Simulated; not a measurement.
# Ce4S4, a composed functional +U: a self-consistent calculation at fixed positions

Program: an electronic-structure code (development build), plane waves with its own PAW datasets. The cell is a slab in vacuum. It was generated, and needn't be a real material.

## Input

Lengths are in Å, energies in eV and positions fractional. Keys for the starting density, mixing and convergence are left out.

```yaml
crystal:
  lattice:
    - [4.132132, 0.0, 0.0]
    - [2.016113, -3.6298, 0.0]
    - [0.0, 0.0, 28.84697597]
  atoms:
    - { symbol: Ce, position: [0.073362, 0.047068, 0.29465827], spin: 1.0 }
    - { symbol: Ce, position: [0.489517, 0.468044, 0.41823951], spin: 1.0 }
    - { symbol: Ce, position: [0.818661, 0.818787, 0.51592008], spin: 1.0 }
    - { symbol: Ce, position: [0.184428, 0.181396, 0.64889811], spin: 1.0 }
    - { symbol: S, position: [0.808775, 0.772826, 0.34348018] }
    - { symbol: S, position: [0.249792, 0.108298, 0.47334529] }
    - { symbol: S, position: [0.537599, 0.50907, 0.58026014] }
    - { symbol: S, position: [0.923761, 0.842992, 0.70534173] }
kpoints:
  mp_grid: { grid: [5, 5, 1], shift: [0.5, 0.5, 0.0] }
magnetization:
  spin_polarized: true
scf:
  occupations: { method: fermi_dirac, width: 0.0565 }
hamiltonian:
  pseudopotentials: { kind: paw }
  xc: { exchange: r2scan, correlation: pbe }
  hubbard:
    projectors: all-electron-ortho-atomic
    sites: [{ species: Ce, l: f, u_eff: 2.11 }]
efield:
  axis: 3
  dipole_correction: true
  amplitude: -0.153
basis:
  ecutwfc: 500
```

## Result

- Free energy: -29992.5090 eV per cell, -3749.0636 eV per atom (its zero depends on the PAW datasets)
- Energy extrapolated to zero smearing: -29992.4977 eV per cell
- Valence electrons: 72
- k-points at the start of the run: 13
- Spin: collinear
- Total spin moment of the cell: about 6.0 μB

Electrons near each atom are the smooth valence density's integral over a sphere (radii in Å: Ce 1.40, S 1.32). The spheres may overlap, only waves up to 11 Å⁻¹ are summed, and the values aren't ionic charges. The spin moments are the program's own, from other spheres that don't overlap.

| Atom | Electrons | Spin moment, μB |
|---|---|---|
| Ce 1 | 9.42 | 1.17 |
| Ce 2 | 9.36 | 1.06 |
| Ce 3 | 9.49 | 0.97 |
| Ce 4 | 9.20 | 0.99 |
| S 5 | 5.55 | -0.01 |
| S 6 | 5.74 | -0.01 |
| S 7 | 5.40 | -0.01 |
| S 8 | 5.29 | -0.03 |

Long-wave Fourier components of the smooth valence density, as its integral over the cell times exp(-iG·r), in electrons:

| h k l | d, Å | Re | Im |
|---|---|---|---|
| 0 0 1 | 28.847 | -48.4 | -3.79 |
| 0 0 2 | 14.424 | 5.43 | 2.02 |
| 0 0 3 | 9.616 | 11.9 | 1.08 |
| 0 0 4 | 7.212 | 1.24 | 1.06 |
| 0 0 5 | 5.769 | -14.1 | -6.04 |
| 0 0 6 | 4.808 | 8.34 | 5.99 |
| 0 0 7 | 4.121 | 3.33 | 0.66 |
| 0 1 0 | 3.630 | 6.41 | 1.64 |
| 1 0 0 | 3.612 | 5.14 | -0.71 |
| 0 0 8 | 3.606 | -4.65 | -7.17 |
| 0 1 1 | 3.601 | 0.27 | -2.49 |
| 0 1 -1 | 3.601 | -2.07 | -0.53 |
| 1 0 1 | 3.584 | 2.50 | -0.35 |
| 1 0 -1 | 3.584 | -0.12 | -1.04 |

This state isn't known to be the ground state. An open f shell has many self-consistent states, and a run often ends in a higher one.
